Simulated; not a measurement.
# I6Ti2, r2SCAN with spin-orbit coupling: a self-consistent calculation at fixed positions

Program: an electronic-structure code (development build), plane waves with its own PAW datasets. The cell is strained, with displaced atoms. It was generated, and needn't be a real material.

## Input

Lengths are in Å, energies in eV and positions fractional. Keys for the starting density, mixing and convergence are left out.

```yaml
crystal:
  lattice:
    - [7.122192, 0.0423, 0.041467]
    - [-3.524463, 6.040494, -0.086303]
    - [0.037801, -0.06902, 6.432539]
  atoms:
    - { symbol: I, position: [0.293536, 0.958136, 0.253662] }
    - { symbol: I, position: [0.350444, 0.401606, 0.759699] }
    - { symbol: I, position: [0.995498, 0.325152, 0.264774] }
    - { symbol: I, position: [0.711004, 0.007026, 0.737239] }
    - { symbol: I, position: [0.723557, 0.707687, 0.259635] }
    - { symbol: I, position: [0.97923, 0.649037, 0.71897] }
    - { symbol: Ti, position: [0.035919, 0.013535, 0.006853], spin: 1, spin_axis: [0.00588, -0.01073, 0.99993] }
    - { symbol: Ti, position: [0.99067, 0.005027, 0.485677], spin: -1, spin_axis: [0.00588, -0.01073, 0.99993] }
kpoints:
  mp_grid: { grid: [3, 3, 3], shift: [0.5, 0.0, 0.0] }
magnetization:
  noncollinear: true
  spin_orbit: true
scf:
  occupations: { method: gaussian, width: 0.0108 }
hamiltonian:
  pseudopotentials: { kind: paw_fr }
  xc: r2scan
basis:
  ecutwfc: 500
```

## Result

- Free energy: -50109.5037 eV per cell, -6263.6880 eV per atom (its zero depends on the PAW datasets)
- Energy extrapolated to zero smearing: -50109.5037 eV per cell
- Valence electrons: 126
- k-points at the start of the run: 27
- Spin: spinor wavefunctions
- Total spin moment of the cell: about (0.0, 0.0, 0.0) μB

Electrons near each atom are the smooth valence density's integral over a sphere (radii in Å: I 1.40, Ti 1.40). The spheres may overlap, only waves up to 11 Å⁻¹ are summed, and the values aren't ionic charges. The spin moments are the program's own, under a smooth weight round each atom that overlaps its neighbours', so an atom can show some of a neighbour's spin and they needn't add up to the total.

| Atom | Electrons | Spin moment (x, y, z), μB |
|---|---|---|
| I 1 | 15.18 | 0.00, 0.00, 0.00 |
| I 2 | 15.09 | 0.00, 0.00, 0.00 |
| I 3 | 15.16 | 0.00, 0.00, -0.01 |
| I 4 | 15.19 | 0.00, 0.00, -0.01 |
| I 5 | 15.24 | 0.00, 0.00, -0.01 |
| I 6 | 15.12 | 0.00, 0.00, 0.00 |
| Ti 7 | 10.68 | 0.00, 0.00, 0.61 |
| Ti 8 | 10.98 | -0.01, 0.01, -0.57 |

Long-wave Fourier components of the smooth valence density, as its integral over the cell times exp(-iG·r), in electrons:

| h k l | d, Å | Re | Im |
|---|---|---|---|
| 0 0 1 | 6.431 | -5.78 | -1.53 |
| 1 0 0 | 6.173 | 31.0 | 3.36 |
| 1 -1 0 | 6.108 | 23.2 | 4.15 |
| 0 1 0 | 6.060 | 18.0 | 6.34 |
| 1 -1 1 | 4.476 | -4.29 | -0.20 |
| 0 1 -1 | 4.459 | -1.92 | 7.14 |
| 1 0 -1 | 4.455 | -0.82 | 1.62 |
| 1 0 1 | 4.452 | -7.10 | -11.9 |
| 1 -1 -1 | 4.383 | 8.54 | -2.53 |
| 0 1 1 | 4.364 | 2.31 | -12.5 |
| 2 -1 0 | 3.561 | -16.4 | 0.63 |
| 1 1 0 | 3.533 | -9.59 | 2.39 |
| 1 -2 0 | 3.496 | -22.0 | -2.99 |
| 0 0 2 | 3.216 | -48.2 | -0.02 |

This state isn't known to be the ground state.
